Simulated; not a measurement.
# O2LiCo, a composed functional: a self-consistent calculation at fixed positions

Program: an electronic-structure code (development build), plane waves with its own PAW datasets. The cell is a known structure type with other elements put in, then strained and with its atoms displaced. It was generated, and needn't be a real material.

## Input

Lengths are in Å, energies in eV and positions fractional. Keys for the starting density, mixing and convergence are left out.

```yaml
crystal:
  lattice:
    - [2.793168, 0.013113, 0.044312]
    - [-1.385228, 2.51577, -0.017807]
    - [0.065907, -1.67322, 4.791218]
  atoms:
    - { symbol: O, position: [0.238565, 0.505271, 0.724274] }
    - { symbol: O, position: [0.79087, 0.529462, 0.284614] }
    - { symbol: Li, position: [0.968992, 0.959542, 0.988014] }
    - { symbol: Co, position: [0.487076, 0.960877, 0.486987], spin: 3.0 }
kpoints:
  mp_grid: { grid: [7, 7, 4], shift: [0.0, 0.5, 0.0] }
magnetization:
  spin_polarized: true
scf:
  occupations: { method: fermi_dirac }
hamiltonian:
  pseudopotentials: { kind: paw }
  xc: { exchange: { slater: 0.57, pbe: 0.43 }, correlation: pbe }
basis:
  ecutwfc: 420
```

## Result

- Free energy: -6387.7414 eV per cell, -1596.9354 eV per atom (its zero depends on the PAW datasets)
- Energy extrapolated to zero smearing: -6387.7376 eV per cell
- Valence electrons: 32
- k-points at the start of the run: 99
- Spin: collinear, with every site's spin moment under 0.01 μB

Electrons near each atom are the smooth valence density's integral over a sphere (radii in Å: O 0.95, Li 1.40, Co 1.39). The spheres may overlap, only waves up to 11 Å⁻¹ are summed, and the values aren't ionic charges.

| Atom | Electrons |
|---|---|
| O 1 | 5.63 |
| O 2 | 5.68 |
| Li 3 | 3.37 |
| Co 4 | 17.70 |

Long-wave Fourier components of the smooth valence density, as its integral over the cell times exp(-iG·r), in electrons:

| h k l | d, Å | Re | Im |
|---|---|---|---|
| 0 0 1 | 4.792 | -14.4 | -0.94 |
| 0 1 -1 | 2.483 | -8.55 | -1.57 |
| 1 0 0 | 2.429 | -8.18 | -0.68 |
| 0 0 2 | 2.396 | 5.58 | 2.44 |
| 1 -1 0 | 2.389 | -9.81 | 1.68 |
| 0 1 0 | 2.382 | 4.89 | 3.91 |
| 1 -1 1 | 2.323 | 5.44 | -0.79 |
| 1 0 -1 | 2.301 | 5.22 | 0.66 |
| 0 1 -2 | 2.062 | 17.1 | 0.64 |
| 1 0 1 | 2.054 | 16.8 | 1.31 |
| 1 -1 -1 | 1.992 | 16.5 | -2.27 |
| 0 1 1 | 1.899 | -5.88 | -2.67 |
| 1 -1 2 | 1.881 | -5.21 | 0.05 |
| 1 0 -2 | 1.840 | -6.35 | 0.75 |

This state isn't known to be the ground state.
